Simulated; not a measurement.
# TmRh2, PBE0: a self-consistent calculation at fixed positions

Program: an electronic-structure code (development build), plane waves with its own PAW datasets. The cell is a known structure type with other elements put in, at an estimated volume. It was generated, and needn't be a real material.

## Input

Lengths are in Å, energies in eV and positions fractional. Keys for the starting density, mixing and convergence are left out.

```yaml
crystal:
  lattice:
    - [2.090157, 3.620254, 0.0]
    - [-2.090157, 3.620254, 0.0]
    - [0.0, 0.0, 3.450749]
  atoms:
    - { symbol: Tm, position: [0.0, 0.0, 0.0] }
    - { symbol: Rh, position: [0.3333, 0.3334, 0.5] }
    - { symbol: Rh, position: [0.6666, 0.6667, 0.5] }
kpoints:
  mp_grid: { grid: [3, 3, 3], shift: [0, 0, 0] }
magnetization:
  spin_polarized: false
scf:
  occupations: { method: fermi_dirac }
hamiltonian:
  pseudopotentials: { kind: paw }
  xc: pbe0
basis:
  ecutwfc: 420
```

## Result

The hybrid ran on the mesh above. Its free energy and density were then corrected to a 5×5×5 mesh, by adding the change that a PBE run showed between the two meshes.

- Free energy: -25716.0544 eV per cell, -8572.0181 eV per atom (its zero depends on the PAW datasets)
- Valence electrons: 57
- k-points at the start of the run: 8
- Spin: not polarised

Electrons near each atom are the smooth valence density's integral over a sphere (radii in Å: Tm 1.40, Rh 1.40). The spheres may overlap, only waves up to 11 Å⁻¹ are summed, and the values aren't ionic charges.

| Atom | Electrons |
|---|---|
| Tm 1 | 20.84 |
| Rh 2 | 16.59 |
| Rh 3 | 16.59 |

Long-wave Fourier components of the smooth valence density, as its integral over the cell times exp(-iG·r), in electrons:

| h k l | d, Å | Re | Im |
|---|---|---|---|
| 0 1 0 | 3.620 | 4.93 | 0.00 |
| 1 0 0 | 3.620 | 4.93 | 0.00 |
| 1 1 0 | 3.620 | 4.94 | 0.00 |
| 0 0 1 | 3.451 | -6.96 | 0.00 |
| 0 1 1 | 2.498 | 22.7 | 0.00 |
| 0 1 -1 | 2.498 | 22.7 | 0.00 |
| 1 0 1 | 2.498 | 22.7 | 0.00 |
| 1 0 -1 | 2.498 | 22.7 | 0.00 |
| 1 1 1 | 2.498 | 22.7 | 0.00 |
| 1 1 -1 | 2.498 | 22.7 | 0.00 |
| 1 -1 0 | 2.090 | 26.2 | 0.01 |
| 1 2 0 | 2.090 | 26.2 | 0.00 |
| 2 1 0 | 2.090 | 26.2 | 0.00 |
| 0 2 0 | 1.810 | 4.76 | 0.00 |

A later search on this cell and these settings reached a lower state, so the state above isn't the ground state.
